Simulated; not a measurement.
# Be2SeCl6, PBE with spin-orbit coupling: a self-consistent calculation at fixed positions

Program: an electronic-structure code (development build), plane waves with its own PAW datasets. The cell is a known structure type with other elements put in, then strained and with its atoms displaced. It was generated, and needn't be a real material.

## Input

Lengths are in Å, energies in eV and positions fractional. Keys for the starting density, mixing and convergence are left out.

```yaml
crystal:
  lattice:
    - [-0.023709, 4.634028, 4.655527]
    - [4.570117, -0.051304, 4.683122]
    - [4.649755, 4.741262, -0.130943]
  atoms:
    - { symbol: Be, position: [0.318252, 0.260465, 0.180352] }
    - { symbol: Be, position: [0.798387, 0.756338, 0.752974] }
    - { symbol: Se, position: [0.979878, 0.986105, 0.992862] }
    - { symbol: Cl, position: [0.706159, 0.333105, 0.186204] }
    - { symbol: Cl, position: [0.256013, 0.771723, 0.288241] }
    - { symbol: Cl, position: [0.222995, 0.782424, 0.784133] }
    - { symbol: Cl, position: [0.732628, 0.206907, 0.782279] }
    - { symbol: Cl, position: [0.253017, 0.228766, 0.766689] }
    - { symbol: Cl, position: [0.778845, 0.730073, 0.261303] }
kpoints:
  mp_grid: { grid: [4, 4, 3], shift: [0.5, 0.5, 0.5] }
magnetization:
  noncollinear: true
  spin_orbit: true
scf:
  occupations: { method: fermi_dirac }
hamiltonian:
  pseudopotentials: { kind: paw_fr }
  xc: pbe
basis:
  ecutwfc: 420
```

## Result

- Free energy: -12126.9146 eV per cell, -1347.4350 eV per atom (its zero depends on the PAW datasets)
- Energy extrapolated to zero smearing: -12126.8254 eV per cell
- Valence electrons: 62
- k-points at the start of the run: 24
- Spin: spinor wavefunctions, with every site's spin moment under 0.01 μB

Electrons near each atom are the smooth valence density's integral over a sphere (radii in Å: Be 1.31, Se 1.40, Cl 1.28). The spheres may overlap, only waves up to 11 Å⁻¹ are summed, and the values aren't ionic charges.

| Atom | Electrons |
|---|---|
| Be 1 | 0.90 |
| Be 2 | 0.91 |
| Se 3 | 15.68 |
| Cl 4 | 6.16 |
| Cl 5 | 6.11 |
| Cl 6 | 6.51 |
| Cl 7 | 6.26 |
| Cl 8 | 6.16 |
| Cl 9 | 6.23 |

Long-wave Fourier components of the smooth valence density, as its integral over the cell times exp(-iG·r), in electrons:

| h k l | d, Å | Re | Im |
|---|---|---|---|
| 0 0 1 | 5.536 | 17.7 | 0.81 |
| 0 1 0 | 5.411 | 14.3 | 1.91 |
| 1 0 0 | 5.372 | 13.0 | 1.46 |
| 1 1 1 | 5.336 | 12.6 | 3.32 |
| 1 1 0 | 4.732 | 21.1 | 2.77 |
| 1 0 1 | 4.711 | 20.5 | 5.64 |
| 0 1 1 | 4.621 | 21.7 | 3.03 |
| 0 1 -1 | 3.396 | 3.14 | -6.98 |
| 1 0 -1 | 3.343 | 4.05 | 1.60 |
| 1 1 2 | 3.318 | 5.43 | 4.45 |
| 2 1 1 | 3.284 | 3.54 | 7.00 |
| 1 -1 0 | 3.280 | 5.45 | -5.61 |
| 1 2 1 | 3.271 | 3.17 | 5.75 |
| 1 1 -1 | 2.893 | 13.7 | 1.74 |

A later search on this cell and these settings reached a state 21 meV per atom lower, so the state above isn't the ground state.
